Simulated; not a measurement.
# Ti2P8, r2SCAN: a self-consistent calculation at fixed positions

Program: an electronic-structure code (development build), plane waves with its own PAW datasets. The cell is a known structure type with other elements put in, at an estimated volume. It was generated, and needn't be a real material.

## Input

Lengths are in Å, energies in eV and positions fractional. Keys for the starting density, mixing and convergence are left out.

```yaml
crystal:
  lattice:
    - [5.05897841, 0.0, 0.0]
    - [0.0, 4.98218166, 0.0]
    - [1.2098448, 0.0, 7.25306858]
  atoms:
    - { symbol: Ti, position: [0.0, 0.0, 0.0] }
    - { symbol: Ti, position: [0.0, 0.5, 0.5] }
    - { symbol: P, position: [0.259, 0.295, 0.75] }
    - { symbol: P, position: [0.741, 0.795, 0.75] }
    - { symbol: P, position: [0.741, 0.705, 0.25] }
    - { symbol: P, position: [0.259, 0.205, 0.25] }
    - { symbol: P, position: [0.398, 0.897, 0.403] }
    - { symbol: P, position: [0.602, 0.397, 0.097] }
    - { symbol: P, position: [0.602, 0.103, 0.597] }
    - { symbol: P, position: [0.398, 0.603, 0.903] }
kpoints:
  mp_grid: { grid: [4, 4, 3], shift: [0.0, 0.0, 0.0] }
magnetization:
  spin_polarized: false
scf:
  occupations: { method: fermi_dirac }
  lower_state_search: "off"
hamiltonian:
  pseudopotentials: { kind: paw }
  xc: r2scan
basis:
  ecutwfc: 500
```

## Result

- Free energy: -11084.8064 eV per cell, -1108.4806 eV per atom (its zero depends on the PAW datasets)
- Energy extrapolated to zero smearing: -11084.6415 eV per cell
- Valence electrons: 64
- k-points at the start of the run: 21
- Spin: not polarised

Electrons near each atom are the smooth valence density's integral over a sphere (radii in Å: Ti 1.40, P 1.39). The spheres may overlap, only waves up to 11 Å⁻¹ are summed, and the values aren't ionic charges.

| Atom | Electrons |
|---|---|
| Ti 1 | 10.71 |
| Ti 2 | 10.71 |
| P 3 | 5.01 |
| P 4 | 5.01 |
| P 5 | 5.01 |
| P 6 | 5.01 |
| P 7 | 5.10 |
| P 8 | 5.10 |
| P 9 | 5.10 |
| P 10 | 5.10 |

Long-wave Fourier components of the smooth valence density, as its integral over the cell times exp(-iG·r), in electrons:

| h k l | d, Å | Re | Im |
|---|---|---|---|
| 1 0 0 | 4.990 | 7.81 | 0.00 |
| 0 1 1 | 4.107 | 10.4 | 0.00 |
| 0 1 -1 | 4.107 | 10.4 | 0.00 |
| 0 0 2 | 3.627 | 9.95 | 0.00 |
| 1 1 0 | 3.526 | -5.78 | 0.00 |
| 1 -1 0 | 3.526 | 5.78 | 0.00 |
| 1 1 1 | 3.327 | 15.4 | 0.00 |
| 1 -1 1 | 3.327 | 15.4 | 0.00 |
| 1 0 2 | 3.194 | 17.9 | 0.00 |
| 1 1 -1 | 3.035 | 22.3 | 0.00 |
| 1 -1 -1 | 3.035 | 22.3 | 0.00 |
| 0 1 2 | 2.932 | -3.67 | 0.00 |
| 0 1 -2 | 2.932 | 3.67 | 0.00 |
| 1 0 -2 | 2.728 | 8.90 | 0.00 |

This state isn't known to be the ground state.
